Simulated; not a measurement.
# NbPd3B, PBE: a self-consistent calculation at fixed positions

Program: an electronic-structure code (development build), plane waves with its own PAW datasets. The cell is a known structure type with other elements put in, at an estimated volume. It was generated, and needn't be a real material.

## Input

Lengths are in Å, energies in eV and positions fractional. Keys for the starting density, mixing and convergence are left out.

```yaml
crystal:
  lattice:
    - [3.937099, 0.0, 0.0]
    - [0.0, 3.937099, 0.0]
    - [0.0, 0.0, 3.937099]
  atoms:
    - { symbol: Nb, position: [0.0, 0.0, 0.0] }
    - { symbol: Pd, position: [0.0, 0.5, 0.5] }
    - { symbol: Pd, position: [0.5, 0.0, 0.5] }
    - { symbol: Pd, position: [0.5, 0.5, 0.0] }
    - { symbol: B, position: [0.5, 0.5, 0.5] }
kpoints:
  mp_grid: { grid: [5, 5, 5], shift: [0.0, 0.0, 0.0] }
magnetization:
  spin_polarized: false
scf:
  occupations: { method: fermi_dirac }
  lower_state_search: "off"
hamiltonian:
  pseudopotentials: { kind: paw }
  xc: pbe
basis:
  ecutwfc: 420
```

## Result

- Free energy: -25624.5084 eV per cell, -5124.9017 eV per atom (its zero depends on the PAW datasets)
- Energy extrapolated to zero smearing: -25624.3878 eV per cell
- Valence electrons: 70
- k-points at the start of the run: 10
- Spin: not polarised

Electrons near each atom are the smooth valence density's integral over a sphere (radii in Å: Nb 1.40, Pd 1.40, B 1.15). The spheres may overlap, only waves up to 11 Å⁻¹ are summed, and the values aren't ionic charges.

| Atom | Electrons |
|---|---|
| Nb 1 | 11.36 |
| Pd 2 | 18.04 |
| Pd 3 | 18.04 |
| Pd 4 | 18.04 |
| B 5 | 4.07 |

Long-wave Fourier components of the smooth valence density, as its integral over the cell times exp(-iG·r), in electrons:

| h k l | d, Å | Re | Im |
|---|---|---|---|
| 0 0 1 | 3.937 | -7.05 | 0.00 |
| 0 1 0 | 3.937 | -7.05 | 0.00 |
| 1 0 0 | 3.937 | -7.05 | 0.00 |
| 0 1 1 | 2.784 | -3.55 | 0.00 |
| 0 1 -1 | 2.784 | -3.55 | 0.00 |
| 1 0 1 | 2.784 | -3.55 | 0.00 |
| 1 0 -1 | 2.784 | -3.55 | 0.00 |
| 1 1 0 | 2.784 | -3.55 | 0.00 |
| 1 -1 0 | 2.784 | -3.55 | 0.00 |
| 1 1 1 | 2.273 | 30.2 | 0.00 |
| 1 1 -1 | 2.273 | 30.2 | 0.00 |
| 1 -1 1 | 2.273 | 30.2 | 0.00 |
| 1 -1 -1 | 2.273 | 30.2 | 0.00 |
| 0 0 2 | 1.968 | 25.6 | 0.00 |

This state isn't known to be the ground state.
